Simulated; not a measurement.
# EuPt3Si, r2SCAN: a self-consistent calculation at fixed positions

Program: an electronic-structure code (development build), plane waves with its own PAW datasets. The cell is a crystal's, with a point defect. It was generated, and needn't be a real material.

## Input

Lengths are in Å, energies in eV and positions fractional. Keys for the starting density, mixing and convergence are left out.

```yaml
crystal:
  lattice:
    - [4.305674, -0.004851, 0.004853]
    - [-0.004851, 4.318027, 0.001904]
    - [0.004853, 0.001904, 4.312411]
  atoms:
    - { symbol: Eu, position: [0.994152, 0.991224, 0.987415], spin: 7.0 }
    - { symbol: Pt, position: [0.000706, 0.508405, 0.499913] }
    - { symbol: Pt, position: [0.497475, 0.000744, 0.503882] }
    - { symbol: Pt, position: [0.507274, 0.493169, 0.010813] }
    - { symbol: Si, position: [0.515675, 0.516742, 0.504269] }
kpoints:
  mp_grid: { grid: [4, 4, 4], shift: [0.5, 0.0, 0.5] }
magnetization:
  spin_polarized: true
  magnetic_field: 2.73
scf:
  occupations: { method: fermi_dirac }
hamiltonian:
  pseudopotentials: { kind: paw }
  xc: r2scan
basis:
  ecutwfc: 500
```

## Result

- Free energy: -47030.6603 eV per cell, -9406.1321 eV per atom (its zero depends on the PAW datasets)
- Energy extrapolated to zero smearing: -47030.5884 eV per cell
- Valence electrons: 75
- k-points at the start of the run: 32
- Spin: collinear
- Total spin moment of the cell: about 6.7 μB

Electrons near each atom are the smooth valence density's integral over a sphere (radii in Å: Eu 1.40, Pt 1.40, Si 1.40). The spheres may overlap, only waves up to 11 Å⁻¹ are summed, and the values aren't ionic charges. The spin moments are the program's own, from other spheres that don't overlap.

| Atom | Electrons | Spin moment, μB |
|---|---|---|
| Eu 1 | 14.91 | 6.61 |
| Pt 2 | 17.50 | -0.03 |
| Pt 3 | 17.49 | -0.02 |
| Pt 4 | 17.49 | -0.03 |
| Si 5 | 6.19 | -0.01 |

Long-wave Fourier components of the smooth valence density, as its integral over the cell times exp(-iG·r), in electrons:

| h k l | d, Å | Re | Im |
|---|---|---|---|
| 0 1 0 | 4.318 | -3.62 | 1.02 |
| 0 0 1 | 4.312 | -3.71 | 0.44 |
| 1 0 0 | 4.306 | -3.62 | 1.05 |
| 0 1 1 | 3.053 | -0.23 | 1.17 |
| 1 -1 0 | 3.052 | -0.15 | -1.93 |
| 1 0 1 | 3.050 | -0.12 | 2.19 |
| 0 1 -1 | 3.050 | -0.07 | -2.40 |
| 1 1 0 | 3.046 | -0.17 | 1.11 |
| 1 0 -1 | 3.043 | -0.14 | -0.27 |
| 1 -1 1 | 2.493 | 34.1 | -0.51 |
| 1 1 1 | 2.490 | 34.0 | 0.27 |
| 1 -1 -1 | 2.490 | 34.1 | -0.14 |
| 1 1 -1 | 2.485 | 34.1 | 0.64 |
| 0 2 0 | 2.159 | 28.6 | 0.48 |

This state isn't known to be the ground state.
